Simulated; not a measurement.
# Si2AsTa2, PBE: a self-consistent calculation at fixed positions

Program: an electronic-structure code (development build), plane waves with its own PAW datasets. The cell is a crystal's, with a point defect. It was generated, and needn't be a real material.

## Input

Lengths are in Å, energies in eV and positions fractional. Keys for the starting density, mixing and convergence are left out.

```yaml
crystal:
  lattice:
    - [3.426316, 0.049693, 0.006088]
    - [0.049693, 3.419557, -0.048008]
    - [0.01367, -0.107802, 7.7649]
  atoms:
    - { symbol: Si, position: [0.091595, 0.926719, 0.001147] }
    - { symbol: Si, position: [0.537183, 0.487856, 0.024776] }
    - { symbol: As, position: [0.545297, 0.05179, 0.623073] }
    - { symbol: Ta, position: [0.449439, 0.989209, 0.290179] }
    - { symbol: Ta, position: [0.023908, 0.412771, 0.733416] }
kpoints:
  mp_grid: { grid: [5, 5, 3], shift: [0.0, 0.0, 0.0] }
magnetization:
  spin_polarized: false
scf:
  occupations: { method: fermi_dirac }
  lower_state_search: "off"
hamiltonian:
  pseudopotentials: { kind: paw }
  xc: pbe
basis:
  ecutwfc: 420
```

## Result

- Free energy: -25989.9244 eV per cell, -5197.9849 eV per atom (its zero depends on the PAW datasets)
- Energy extrapolated to zero smearing: -25989.8781 eV per cell
- Valence electrons: 49
- k-points at the start of the run: 38
- Spin: not polarised

Electrons near each atom are the smooth valence density's integral over a sphere (radii in Å: Si 1.40, As 1.40, Ta 1.40). The spheres may overlap, only waves up to 11 Å⁻¹ are summed, and the values aren't ionic charges.

| Atom | Electrons |
|---|---|
| Si 1 | 3.90 |
| Si 2 | 3.87 |
| As 3 | 14.81 |
| Ta 4 | 10.99 |
| Ta 5 | 11.58 |

Long-wave Fourier components of the smooth valence density, as its integral over the cell times exp(-iG·r), in electrons:

| h k l | d, Å | Re | Im |
|---|---|---|---|
| 0 0 1 | 7.763 | -7.47 | 9.53 |
| 0 0 2 | 3.881 | -11.7 | -9.93 |
| 1 0 0 | 3.425 | -10.3 | -0.90 |
| 0 1 0 | 3.417 | 11.2 | -6.41 |
| 0 1 -1 | 3.161 | -14.8 | 8.60 |
| 1 0 1 | 3.139 | 4.84 | 4.38 |
| 1 0 -1 | 3.129 | 10.9 | -8.23 |
| 0 1 1 | 3.096 | -1.84 | -2.13 |
| 0 1 -2 | 2.601 | 3.76 | 7.78 |
| 0 0 3 | 2.587 | 12.5 | 5.03 |
| 1 0 2 | 2.574 | 2.02 | 7.52 |
| 1 0 -2 | 2.563 | -4.21 | -3.39 |
| 0 1 2 | 2.530 | -3.61 | -2.40 |
| 1 1 0 | 2.455 | -15.3 | 0.99 |

This state isn't known to be the ground state.
